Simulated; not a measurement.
# KCd4Cl3, ωPBEh: a self-consistent calculation at fixed positions

Program: an electronic-structure code (development build), plane waves with its own PAW datasets. The cell is a known structure type with other elements put in, then strained and with its atoms displaced. It was generated, and needn't be a real material.

## Input

Lengths are in Å, energies in eV and positions fractional. Keys for the starting density, mixing and convergence are left out.

```yaml
crystal:
  lattice:
    - [4.668042, -0.030751, -0.130287]
    - [-2.360652, 3.844051, 0.038052]
    - [-2.695855, 1.206853, 12.483384]
  atoms:
    - { symbol: K, position: [0.47808, 0.462712, 0.514715] }
    - { symbol: Cd, position: [0.104753, 0.890779, 0.250474] }
    - { symbol: Cd, position: [0.911991, 0.090558, 0.723669] }
    - { symbol: Cd, position: [0.303112, 0.705716, 0.910841] }
    - { symbol: Cd, position: [0.68108, 0.308862, 0.096144] }
    - { symbol: Cl, position: [0.276536, 0.792819, 0.699248] }
    - { symbol: Cl, position: [0.770999, 0.218319, 0.31762] }
    - { symbol: Cl, position: [0.971986, 0.980055, 0.001341] }
kpoints:
  mp_grid: { grid: [3, 3, 1], shift: [0, 0, 0] }
magnetization:
  spin_polarized: false
scf:
  occupations: { method: fermi_dirac }
hamiltonian:
  pseudopotentials: { kind: paw }
  xc: wpbeh
basis:
  ecutwfc: 420
```

## Result

The hybrid ran on the mesh above. Its free energy and density were then corrected to a 5×5×2 mesh, by adding the change that a PBE run showed between the two meshes.

- Free energy: -37804.4150 eV per cell, -4725.5519 eV per atom (its zero depends on the PAW datasets)
- Valence electrons: 110
- k-points at the start of the run: 5
- Spin: not polarised

Electrons near each atom are the smooth valence density's integral over a sphere (radii in Å: K 1.40, Cd 1.40, Cl 1.28). The spheres may overlap, only waves up to 11 Å⁻¹ are summed, and the values aren't ionic charges.

| Atom | Electrons |
|---|---|
| K 1 | 7.81 |
| Cd 2 | 18.68 |
| Cd 3 | 18.73 |
| Cd 4 | 18.65 |
| Cd 5 | 18.63 |
| Cl 6 | 6.29 |
| Cl 7 | 6.25 |
| Cl 8 | 6.21 |

Long-wave Fourier components of the smooth valence density, as its integral over the cell times exp(-iG·r), in electrons:

| h k l | d, Å | Re | Im |
|---|---|---|---|
| 0 0 1 | 12.412 | 22.6 | 0.01 |
| 0 0 2 | 6.206 | -16.3 | -6.95 |
| 0 0 3 | 4.137 | 9.79 | 2.56 |
| 1 -1 -1 | 4.002 | 19.5 | -6.38 |
| 1 0 -1 | 3.915 | -8.28 | -0.92 |
| 1 0 0 | 3.912 | 12.4 | -1.89 |
| 1 -1 0 | 3.885 | -11.6 | -2.65 |
| 0 1 0 | 3.814 | 16.0 | 0.94 |
| 0 1 1 | 3.739 | -6.88 | 6.05 |
| 1 -1 -2 | 3.737 | 12.8 | 6.11 |
| 1 0 -2 | 3.578 | -51.4 | 1.73 |
| 1 0 1 | 3.571 | 4.91 | -1.07 |
| 0 1 -1 | 3.559 | 4.93 | 2.88 |
| 1 -1 1 | 3.470 | -54.3 | -0.89 |

This state isn't known to be the ground state.
